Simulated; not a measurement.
# N4S4Ca2C4, r2SCAN: a self-consistent calculation at fixed positions

Program: an electronic-structure code (development build), plane waves with its own PAW datasets. The cell is a known structure type with other elements put in, at an estimated volume. It was generated, and needn't be a real material.

## Input

Lengths are in Å, energies in eV and positions fractional. Keys for the starting density, mixing and convergence are left out.

```yaml
crystal:
  lattice:
    - [4.83835, 3.254533, 0.0]
    - [4.83835, -3.254533, 0.0]
    - [0.181182, 0.0, -8.045673]
  atoms:
    - { symbol: "N", position: [0.7204, 0.1626, 0.4471] }
    - { symbol: "N", position: [0.8374, 0.2796, 0.0529] }
    - { symbol: "N", position: [0.2796, 0.8374, 0.5529] }
    - { symbol: "N", position: [0.1626, 0.7204, 0.9471] }
    - { symbol: S, position: [0.2433, 0.3501, 0.3261] }
    - { symbol: S, position: [0.6499, 0.7567, 0.1739] }
    - { symbol: S, position: [0.7567, 0.6499, 0.6739] }
    - { symbol: S, position: [0.3501, 0.2433, 0.8261] }
    - { symbol: Ca, position: [0.098, 0.902, 0.25] }
    - { symbol: Ca, position: [0.902, 0.098, 0.75] }
    - { symbol: C, position: [0.5198, 0.2412, 0.3972] }
    - { symbol: C, position: [0.7588, 0.4802, 0.1028] }
    - { symbol: C, position: [0.4802, 0.7588, 0.6028] }
    - { symbol: C, position: [0.2412, 0.5198, 0.8972] }
kpoints:
  mp_grid: { grid: [4, 4, 3], shift: [0.5, 0.5, 0.5] }
magnetization:
  spin_polarized: false
scf:
  occupations: { method: fermi_dirac, width: 0.1239 }
  lower_state_search: "off"
hamiltonian:
  pseudopotentials: { kind: paw }
  xc: r2scan
basis:
  ecutwfc: 500
```

## Result

- Free energy: -9819.4735 eV per cell, -701.3910 eV per atom (its zero depends on the PAW datasets)
- Energy extrapolated to zero smearing: -9819.4735 eV per cell
- Valence electrons: 80
- k-points at the start of the run: 16
- Spin: not polarised

Electrons near each atom are the smooth valence density's integral over a sphere (radii in Å: N 1.02, S 1.32, Ca 1.40, C 1.06). The spheres may overlap, only waves up to 11 Å⁻¹ are summed, and the values aren't ionic charges.

| Atom | Electrons |
|---|---|
| N 1 | 5.38 |
| N 2 | 5.38 |
| N 3 | 5.38 |
| N 4 | 5.38 |
| S 5 | 5.74 |
| S 6 | 5.74 |
| S 7 | 5.74 |
| S 8 | 5.74 |
| Ca 9 | 8.26 |
| Ca 10 | 8.26 |
| C 11 | 4.93 |
| C 12 | 4.93 |
| C 13 | 4.93 |
| C 14 | 4.93 |

Long-wave Fourier components of the smooth valence density, as its integral over the cell times exp(-iG·r), in electrons:

| h k l | d, Å | Re | Im |
|---|---|---|---|
| 0 1 0 | 5.401 | 4.61 | 0.00 |
| 1 0 0 | 5.401 | 4.61 | 0.00 |
| 1 1 0 | 4.837 | 14.2 | 0.00 |
| 0 1 1 | 4.510 | -7.60 | 0.00 |
| 1 0 1 | 4.510 | 7.60 | 0.00 |
| 1 0 -1 | 4.458 | 8.78 | 0.00 |
| 0 1 -1 | 4.458 | -8.78 | 0.00 |
| 0 0 2 | 4.023 | -6.09 | 0.00 |
| 1 -1 0 | 3.255 | -1.81 | 0.00 |
| 1 0 2 | 3.246 | 5.16 | 0.00 |
| 0 1 2 | 3.246 | 5.16 | 0.00 |
| 1 0 -2 | 3.207 | -18.8 | 0.00 |
| 0 1 -2 | 3.207 | -18.8 | 0.00 |
| 1 1 2 | 3.128 | -17.3 | 0.00 |

This state isn't known to be the ground state.
